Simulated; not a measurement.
# TbONH3, r2SCAN: a self-consistent calculation at fixed positions

Program: an electronic-structure code (development build), plane waves with its own PAW datasets. The system is an isolated atom, molecule or cluster in a periodic box.

## Input

Lengths are in Å, energies in eV and positions fractional. Keys for the starting density, mixing and convergence are left out.

```yaml
crystal:
  lattice:
    - [13.984804, 0.0, 0.0]
    - [0.0, 13.126321, 0.0]
    - [0.0, 0.0, 13.151477]
  atoms:
    - { symbol: Tb, position: [0.584879486, 0.447435263, 0.450114886], spin: 6 }
    - { symbol: O, position: [0.624578261, 0.600025071, 0.399209859] }
    - { symbol: "N", position: [0.421035913, 0.445212066, 0.527872119] }
    - { symbol: H, position: [0.388735734, 0.515540376, 0.523056495] }
    - { symbol: H, position: [0.375421739, 0.399974929, 0.484437251] }
    - { symbol: H, position: [0.420330906, 0.419668545, 0.600790141] }
kpoints:
  mp_grid: { grid: [1, 1, 1], shift: [0.0, 0.0, 0.0] }
magnetization:
  spin_polarized: true
scf:
  occupations: { method: gaussian, width: 0.0491 }
hamiltonian:
  pseudopotentials: { kind: paw }
  xc: r2scan
total_charge: 1
basis:
  ecutwfc: 500
```

## Result

- Free energy: -10952.8282 eV per cell, -1825.4714 eV per atom (its zero depends on the PAW datasets)
- Energy extrapolated to zero smearing: -10952.8282 eV per cell
- Valence electrons: 32
- k-points at the start of the run: 1
- Spin: collinear
- Total spin moment of the cell: about 6.0 μB

Electrons near each atom are the smooth valence density's integral over a sphere (radii in Å: Tb 1.40, O 0.95, N 1.02, H 0.66). The spheres may overlap, only waves up to 11 Å⁻¹ are summed, and the values aren't ionic charges. The spin moments are the program's own, from other spheres that don't overlap.

| Atom | Electrons | Spin moment, μB |
|---|---|---|
| Tb 1 | 16.71 | 5.68 |
| O 2 | 5.41 | 0.05 |
| N 3 | 5.47 | 0.00 |
| H 4 | 0.92 | 0.00 |
| H 5 | 0.91 | 0.00 |
| H 6 | 0.95 | 0.00 |

Long-wave Fourier components of the smooth valence density, as its integral over the cell times exp(-iG·r), in electrons:

| h k l | d, Å | Re | Im |
|---|---|---|---|
| 1 0 0 | 13.985 | -26.0 | 9.45 |
| 0 0 1 | 13.152 | -29.0 | -7.77 |
| 0 1 0 | 13.126 | -28.6 | -4.18 |
| 1 0 1 | 9.581 | 29.6 | -2.10 |
| 1 0 -1 | 9.581 | 17.7 | -14.0 |
| 1 1 0 | 9.571 | 22.1 | -4.11 |
| 1 -1 0 | 9.571 | 24.5 | -12.3 |
| 0 1 1 | 9.291 | 27.0 | 11.2 |
| 0 1 -1 | 9.291 | 24.9 | -2.22 |
| 1 1 1 | 7.739 | -26.2 | -1.87 |
| 1 1 -1 | 7.739 | -14.8 | 7.48 |
| 1 -1 1 | 7.739 | -26.6 | 5.60 |
| 1 -1 -1 | 7.739 | -17.4 | 17.0 |
| 2 0 0 | 6.992 | 11.3 | -14.1 |

This state isn't known to be the ground state.
